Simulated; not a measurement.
# Nb4O5BrK, a composed functional: a self-consistent calculation at fixed positions

Program: an electronic-structure code (development build), plane waves with its own PAW datasets. The cell is a known structure type with other elements put in, at an estimated volume. It was generated, and needn't be a real material.

## Input

Lengths are in Å, energies in eV and positions fractional. Keys for the starting density, mixing and convergence are left out.

```yaml
crystal:
  lattice:
    - [4.37287333, 0.0, 0.0]
    - [0.0, 4.37287333, 0.0]
    - [0.0, 0.0, 8.81625962]
  atoms:
    - { symbol: Nb, position: [0.5, 0.0, 0.0] }
    - { symbol: Nb, position: [0.0, 0.5, 0.0] }
    - { symbol: O, position: [0.0, 0.0, 0.0] }
    - { symbol: Nb, position: [0.5, 0.5, 0.2396] }
    - { symbol: Nb, position: [0.5, 0.5, 0.7604] }
    - { symbol: Br, position: [0.5, 0.5, 0.5] }
    - { symbol: O, position: [0.0, 0.5, 0.252] }
    - { symbol: O, position: [0.5, 0.0, 0.252] }
    - { symbol: O, position: [0.0, 0.5, 0.748] }
    - { symbol: O, position: [0.5, 0.0, 0.748] }
    - { symbol: K, position: [0.0, 0.0, 0.5] }
kpoints:
  mp_grid: { grid: [4, 4, 2], shift: [0.0, 0.0, 0.0] }
magnetization:
  spin_polarized: false
scf:
  occupations: { method: cold, width: 0.1455 }
  lower_state_search: "off"
hamiltonian:
  pseudopotentials: { kind: paw }
  xc: { exchange: slater, correlation: lyp }
basis:
  ecutwfc: 420
```

## Result

- Free energy: -24460.4550 eV per cell, -2223.6777 eV per atom (its zero depends on the PAW datasets)
- Energy extrapolated to zero smearing: -24460.4489 eV per cell
- Valence electrons: 98
- k-points at the start of the run: 12
- Spin: not polarised

Electrons near each atom are the smooth valence density's integral over a sphere (radii in Å: Nb 1.40, O 0.95, Br 1.40, K 1.40). The spheres may overlap, only waves up to 11 Å⁻¹ are summed, and the values aren't ionic charges.

| Atom | Electrons |
|---|---|
| Nb 1 | 11.34 |
| Nb 2 | 11.34 |
| O 3 | 5.64 |
| Nb 4 | 11.47 |
| Nb 5 | 11.47 |
| Br 6 | 6.57 |
| O 7 | 5.57 |
| O 8 | 5.57 |
| O 9 | 5.57 |
| O 10 | 5.57 |
| K 11 | 7.84 |

Long-wave Fourier components of the smooth valence density, as its integral over the cell times exp(-iG·r), in electrons:

| h k l | d, Å | Re | Im |
|---|---|---|---|
| 0 0 1 | 8.816 | 16.3 | 0.00 |
| 0 0 2 | 4.408 | -4.29 | 0.00 |
| 0 1 0 | 4.373 | -11.3 | 0.00 |
| 1 0 0 | 4.373 | -11.3 | 0.00 |
| 0 1 1 | 3.917 | 1.60 | 0.00 |
| 0 1 -1 | 3.917 | 1.60 | 0.00 |
| 1 0 1 | 3.917 | 1.60 | 0.00 |
| 1 0 -1 | 3.917 | 1.60 | 0.00 |
| 0 1 2 | 3.104 | 20.0 | 0.00 |
| 0 1 -2 | 3.104 | 20.0 | 0.00 |
| 1 0 2 | 3.104 | 20.0 | 0.00 |
| 1 0 -2 | 3.104 | 20.0 | 0.00 |
| 1 1 0 | 3.092 | -5.15 | 0.00 |
| 1 -1 0 | 3.092 | -5.15 | 0.00 |

This state isn't known to be the ground state.
